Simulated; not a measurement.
# Cl12Mo4, PBE: a self-consistent calculation at fixed positions

Program: an electronic-structure code (development build), plane waves with its own PAW datasets. The cell is a slab in vacuum. It was generated, and needn't be a real material.

## Input

Lengths are in Å, energies in eV and positions fractional. Keys for the starting density, mixing and convergence are left out.

```yaml
crystal:
  lattice:
    - [6.575885, 0.0, 0.0]
    - [-0.419566, -5.817224, 0.0]
    - [0.0, 0.0, 23.709135]
  atoms:
    - { symbol: Cl, position: [0.610764, 0.282395, 0.42263] }
    - { symbol: Cl, position: [0.458579, 0.770824, 0.339391] }
    - { symbol: Cl, position: [0.604358, 0.272206, 0.098459] }
    - { symbol: Cl, position: [0.420308, 0.769317, 0.195165] }
    - { symbol: Cl, position: [0.587686, 0.29701, 0.259219] }
    - { symbol: Cl, position: [0.44792, 0.776259, 0.032865] }
    - { symbol: Cl, position: [0.983035, 0.772322, 0.264888] }
    - { symbol: Cl, position: [0.046377, 0.250373, 0.035573] }
    - { symbol: Mo, position: [0.274619, 0.062976, 0.265792] }
    - { symbol: Mo, position: [0.721885, 0.505594, 0.033628] }
    - { symbol: Mo, position: [0.253399, 0.515884, 0.263781] }
    - { symbol: Mo, position: [0.722964, 0.981077, 0.035757] }
    - { symbol: Cl, position: [0.13132, 0.291046, 0.332373] }
    - { symbol: Cl, position: [0.933883, 0.787409, 0.423522] }
    - { symbol: Cl, position: [0.110881, 0.2514, 0.195856] }
    - { symbol: Cl, position: [0.908687, 0.745435, 0.109473] }
kpoints:
  mp_grid: { grid: [3, 3, 1], shift: [0.0, 0.5, 0.0] }
magnetization:
  spin_polarized: false
scf:
  occupations: { method: fermi_dirac }
  lower_state_search: "off"
hamiltonian:
  pseudopotentials: { kind: paw }
  xc: pbe
basis:
  ecutwfc: 420
```

## Result

- Free energy: -32780.0342 eV per cell, -2048.7521 eV per atom (its zero depends on the PAW datasets)
- Energy extrapolated to zero smearing: -32779.5416 eV per cell
- Valence electrons: 140
- k-points at the start of the run: 5
- Spin: not polarised

Electrons near each atom are the smooth valence density's integral over a sphere (radii in Å: Cl 1.28, Mo 1.40). The spheres may overlap, only waves up to 11 Å⁻¹ are summed, and the values aren't ionic charges.

| Atom | Electrons |
|---|---|
| Cl 1 | 5.91 |
| Cl 2 | 6.08 |
| Cl 3 | 6.39 |
| Cl 4 | 6.23 |
| Cl 5 | 6.21 |
| Cl 6 | 6.45 |
| Cl 7 | 6.23 |
| Cl 8 | 6.18 |
| Mo 9 | 12.68 |
| Mo 10 | 12.62 |
| Mo 11 | 12.76 |
| Mo 12 | 12.74 |
| Cl 13 | 6.36 |
| Cl 14 | 5.91 |
| Cl 15 | 6.33 |
| Cl 16 | 6.16 |

Long-wave Fourier components of the smooth valence density, as the integral over the cell of the density times exp(-iG·r), in electrons:

| h k l | d, Å | Re | Im |
|---|---|---|---|
| 0 0 1 | 23.709 | 32.9 | -90.0 |
| 0 0 2 | 11.855 | -8.43 | -8.50 |
| 0 0 3 | 7.903 | 35.1 | -5.04 |
| 1 0 0 | 6.559 | -6.51 | 0.61 |
| 1 0 1 | 6.321 | -23.5 | 25.1 |
| 1 0 -1 | 6.321 | 15.8 | 18.6 |
| 0 0 4 | 5.927 | 37.2 | -31.7 |
| 0 1 0 | 5.817 | -1.68 | -1.26 |
| 1 0 2 | 5.739 | 12.8 | 49.8 |
| 1 0 -2 | 5.739 | -15.5 | 48.7 |
| 0 1 1 | 5.650 | -2.06 | 3.17 |
| 0 1 -1 | 5.650 | 2.85 | -0.67 |
| 0 1 2 | 5.222 | 2.89 | 3.76 |
| 0 1 -2 | 5.222 | 1.33 | 4.61 |

This state isn't known to be the ground state.
